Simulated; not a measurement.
# Si2S4N4C4, PBE: a self-consistent calculation at fixed positions

Program: an electronic-structure code (development build), plane waves with its own PAW datasets. The cell is a known structure type with other elements put in, at an estimated volume. It was generated, and needn't be a real material.

## Input

Lengths are in Å, energies in eV and positions fractional. Keys for the starting density, mixing and convergence are left out.

```yaml
crystal:
  lattice:
    - [4.725894, 0.0, 0.0]
    - [-0.308919, 5.482568, 0.0]
    - [-1.256161, -1.849077, 9.607875]
  atoms:
    - { symbol: Si, position: [0.67838, 0.18264, 0.24364] }
    - { symbol: Si, position: [0.32162, 0.81736, 0.75636] }
    - { symbol: S, position: [0.23741, 0.86145, 0.09592] }
    - { symbol: S, position: [0.76259, 0.13855, 0.90408] }
    - { symbol: S, position: [0.1209, 0.2832, 0.62518] }
    - { symbol: S, position: [0.8791, 0.7168, 0.37482] }
    - { symbol: "N", position: [0.3627, 0.4093, 0.15043] }
    - { symbol: "N", position: [0.6373, 0.5907, 0.84957] }
    - { symbol: "N", position: [0.4208, 0.2229, 0.40715] }
    - { symbol: "N", position: [0.5792, 0.7771, 0.59285] }
    - { symbol: C, position: [0.3161, 0.598, 0.12839] }
    - { symbol: C, position: [0.6839, 0.402, 0.87161] }
    - { symbol: C, position: [0.3003, 0.2494, 0.49937] }
    - { symbol: C, position: [0.6997, 0.7506, 0.50063] }
kpoints:
  mp_grid: { grid: [4, 4, 2], shift: [0.0, 0.0, 0.5] }
magnetization:
  spin_polarized: false
scf:
  occupations: { method: fermi_dirac }
  lower_state_search: "off"
hamiltonian:
  pseudopotentials: { kind: paw }
  xc: pbe
basis:
  ecutwfc: 420
```

## Result

- Free energy: -7413.4719 eV per cell, -529.5337 eV per atom (its zero depends on the PAW datasets)
- Energy extrapolated to zero smearing: -7413.4719 eV per cell
- Valence electrons: 68
- k-points at the start of the run: 16
- Spin: not polarised

Electrons near each atom are the smooth valence density's integral over a sphere (radii in Å: Si 1.40, S 1.32, N 1.02, C 1.06). The spheres may overlap, only waves up to 11 Å⁻¹ are summed, and the values aren't ionic charges.

| Atom | Electrons |
|---|---|
| Si 1 | 2.70 |
| Si 2 | 2.70 |
| S 3 | 5.72 |
| S 4 | 5.72 |
| S 5 | 5.73 |
| S 6 | 5.73 |
| N 7 | 5.44 |
| N 8 | 5.44 |
| N 9 | 5.45 |
| N 10 | 5.45 |
| C 11 | 5.12 |
| C 12 | 5.12 |
| C 13 | 5.13 |
| C 14 | 5.13 |

Long-wave Fourier components of the smooth valence density, as its integral over the cell times exp(-iG·r), in electrons:

| h k l | d, Å | Re | Im |
|---|---|---|---|
| 0 0 1 | 9.608 | -3.17 | 0.00 |
| 0 1 0 | 5.384 | -5.13 | 0.00 |
| 0 1 -1 | 5.128 | -2.88 | 0.00 |
| 0 0 2 | 4.804 | 5.31 | 0.00 |
| 1 0 0 | 4.672 | -12.4 | 0.00 |
| 1 0 -1 | 4.454 | 7.68 | 0.00 |
| 0 1 1 | 4.359 | -3.27 | 0.00 |
| 1 0 1 | 3.988 | -8.73 | 0.00 |
| 0 1 -2 | 3.977 | -1.04 | 0.00 |
| 1 -1 0 | 3.679 | 9.68 | 0.00 |
| 1 0 -2 | 3.611 | 16.3 | 0.00 |
| 1 -1 1 | 3.458 | -14.4 | 0.00 |
| 1 1 -1 | 3.449 | 6.90 | 0.00 |
| 1 -1 -1 | 3.415 | -4.67 | 0.00 |

This state isn't known to be the ground state.
